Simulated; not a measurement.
# Ru2Se6, HSE06: a self-consistent calculation at fixed positions

Program: an electronic-structure code (development build), plane waves with its own PAW datasets. The cell is a known structure type with other elements put in, at an estimated volume. It was generated, and needn't be a real material.

## Input

Lengths are in Å, energies in eV and positions fractional. Keys for the starting density, mixing and convergence are left out.

```yaml
crystal:
  lattice:
    - [6.13599, 0.0, 0.0]
    - [-3.067995, 5.313925, 0.0]
    - [-3.067995, 1.771304, 5.16308]
  atoms:
    - { symbol: Ru, position: [0.0, 0.0, 0.0] }
    - { symbol: Ru, position: [0.5, 0.5, 0.5] }
    - { symbol: Se, position: [0.6775, 0.75, 0.75] }
    - { symbol: Se, position: [0.25, 0.1775, 0.75] }
    - { symbol: Se, position: [0.8225, 0.3225, 0.75] }
    - { symbol: Se, position: [0.3225, 0.25, 0.25] }
    - { symbol: Se, position: [0.75, 0.8225, 0.25] }
    - { symbol: Se, position: [0.1775, 0.6775, 0.25] }
kpoints:
  mp_grid: { grid: [2, 2, 2], shift: [0, 0, 0] }
magnetization:
  spin_polarized: false
scf:
  occupations: { method: fermi_dirac }
hamiltonian:
  pseudopotentials: { kind: paw }
  xc: hse06
basis:
  ecutwfc: 420
```

## Result

The hybrid ran on the mesh above. Its free energy and density were then corrected to a 4×4×4 mesh, by adding the change that a PBE run showed between the two meshes.

- Free energy: -44575.7044 eV per cell, -5571.9630 eV per atom (its zero depends on the PAW datasets)
- Valence electrons: 128
- k-points at the start of the run: 4
- Spin: not polarised

Electrons near each atom are the smooth valence density's integral over a sphere (radii in Å: Ru 1.40, Se 1.40). The spheres may overlap, only waves up to 11 Å⁻¹ are summed, and the values aren't ionic charges.

| Atom | Electrons |
|---|---|
| Ru 1 | 16.33 |
| Ru 2 | 16.33 |
| Se 3 | 15.36 |
| Se 4 | 15.36 |
| Se 5 | 15.36 |
| Se 6 | 15.36 |
| Se 7 | 15.36 |
| Se 8 | 15.36 |

Long-wave Fourier components of the smooth valence density, as its integral over the cell times exp(-iG·r), in electrons:

| h k l | d, Å | Re | Im |
|---|---|---|---|
| 0 1 1 | 4.382 | 45.4 | 0.00 |
| 1 0 -1 | 4.382 | 45.4 | 0.00 |
| 1 -1 0 | 4.382 | 45.4 | 0.00 |
| 0 1 -1 | 3.130 | 2.50 | 0.00 |
| 1 0 1 | 3.130 | 2.50 | 0.00 |
| 1 -1 -2 | 3.130 | 2.50 | 0.00 |
| 1 1 0 | 3.068 | -6.37 | 0.00 |
| 1 -2 -1 | 3.068 | -6.37 | 0.00 |
| 2 -1 -1 | 3.068 | -6.37 | 0.00 |
| 1 1 1 | 2.638 | 33.1 | 0.00 |
| 1 1 -1 | 2.638 | -33.1 | 0.00 |
| 1 -2 0 | 2.638 | 33.1 | 0.00 |
| 1 -2 -2 | 2.638 | -33.1 | 0.00 |
| 2 -1 0 | 2.638 | -33.1 | 0.00 |

This state isn't known to be the ground state.
